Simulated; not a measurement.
# Li2Ti2O4, r2SCAN +U: a self-consistent calculation at fixed positions

Program: an electronic-structure code (development build), plane waves with its own PAW datasets. The cell is a known structure type with other elements put in, at an estimated volume. It was generated, and needn't be a real material.

## Input

Lengths are in Å, energies in eV and positions fractional. Keys for the starting density, mixing and convergence are left out.

```yaml
crystal:
  lattice:
    - [0.7697967, -1.2645975, -2.43642475]
    - [4.5095111, 4.22552371, -2.43642475]
    - [5.2793078, 0.0, 0.0]
  atoms:
    - { symbol: Li, position: [0.0, 0.0, 0.0] }
    - { symbol: Li, position: [0.5, 0.5, 0.5] }
    - { symbol: Ti, position: [0.25, 0.25, 0.25] }
    - { symbol: Ti, position: [0.75, 0.75, 0.75] }
    - { symbol: O, position: [0.167, 0.611, 0.055] }
    - { symbol: O, position: [0.667, 0.111, 0.555] }
    - { symbol: O, position: [0.333, 0.889, 0.445] }
    - { symbol: O, position: [0.833, 0.389, 0.945] }
kpoints:
  mp_grid: { grid: [7, 4, 5], shift: [0.0, 0.0, 0.0] }
magnetization:
  spin_polarized: true
scf:
  occupations: { method: fermi_dirac }
hamiltonian:
  pseudopotentials: { kind: paw }
  xc: r2scan
  hubbard:
    projectors: all-electron-ortho-atomic
    sites:
      - { species: Ti, l: d, u_eff: 4.64 }
      - { species: O, l: p, u_eff: 3.58 }
basis:
  ecutwfc: 500
```

## Result

- Free energy: -7687.9547 eV per cell, -960.9943 eV per atom (its zero depends on the PAW datasets)
- Energy extrapolated to zero smearing: -7687.9547 eV per cell
- Valence electrons: 54
- k-points at the start of the run: 71 (the crystal's symmetry wasn't imposed)
- Spin: collinear
- Total spin moment of the cell: about 0.0 μB

Electrons near each atom are the smooth valence density's integral over a sphere (radii in Å: Li 1.40, Ti 1.40, O 0.95). The spheres may overlap, only waves up to 11 Å⁻¹ are summed, and the values aren't ionic charges. The spin moments are the program's own, from other spheres that don't overlap.

| Atom | Electrons | Spin moment, μB |
|---|---|---|
| Li 1 | 2.71 | 0.00 |
| Li 2 | 2.71 | 0.00 |
| Ti 3 | 13.47 | -0.61 |
| Ti 4 | 13.47 | 0.61 |
| O 5 | 6.09 | 0.01 |
| O 6 | 6.09 | -0.01 |
| O 7 | 6.09 | 0.01 |
| O 8 | 6.09 | -0.01 |

Long-wave Fourier components of the smooth valence density, as the integral over the cell of the density times exp(-iG·r), in electrons:

| h k l | d, Å | Re | Im |
|---|---|---|---|
| 0 1 1 | 5.016 | -25.8 | 0.00 |
| 0 2 2 | 2.508 | 7.46 | 0.00 |
| 1 0 1 | 2.436 | -6.22 | 0.00 |
| 1 1 0 | 2.436 | -6.22 | 0.00 |
| 0 2 0 | 2.436 | -6.26 | 0.00 |
| 1 2 1 | 2.346 | 0.69 | 0.00 |
| 1 -1 0 | 2.346 | 0.69 | 0.00 |
| 0 1 -1 | 2.346 | 0.69 | 0.00 |
| 1 1 2 | 2.064 | 23.2 | 0.00 |
| 1 0 -1 | 2.064 | 23.2 | 0.00 |
| 0 3 1 | 2.064 | 23.3 | 0.00 |
| 1 3 2 | 1.909 | 2.99 | 0.00 |
| 0 0 2 | 1.909 | 3.00 | 0.00 |
| 1 -2 -1 | 1.909 | 2.99 | 0.00 |

This state isn't known to be the ground state.
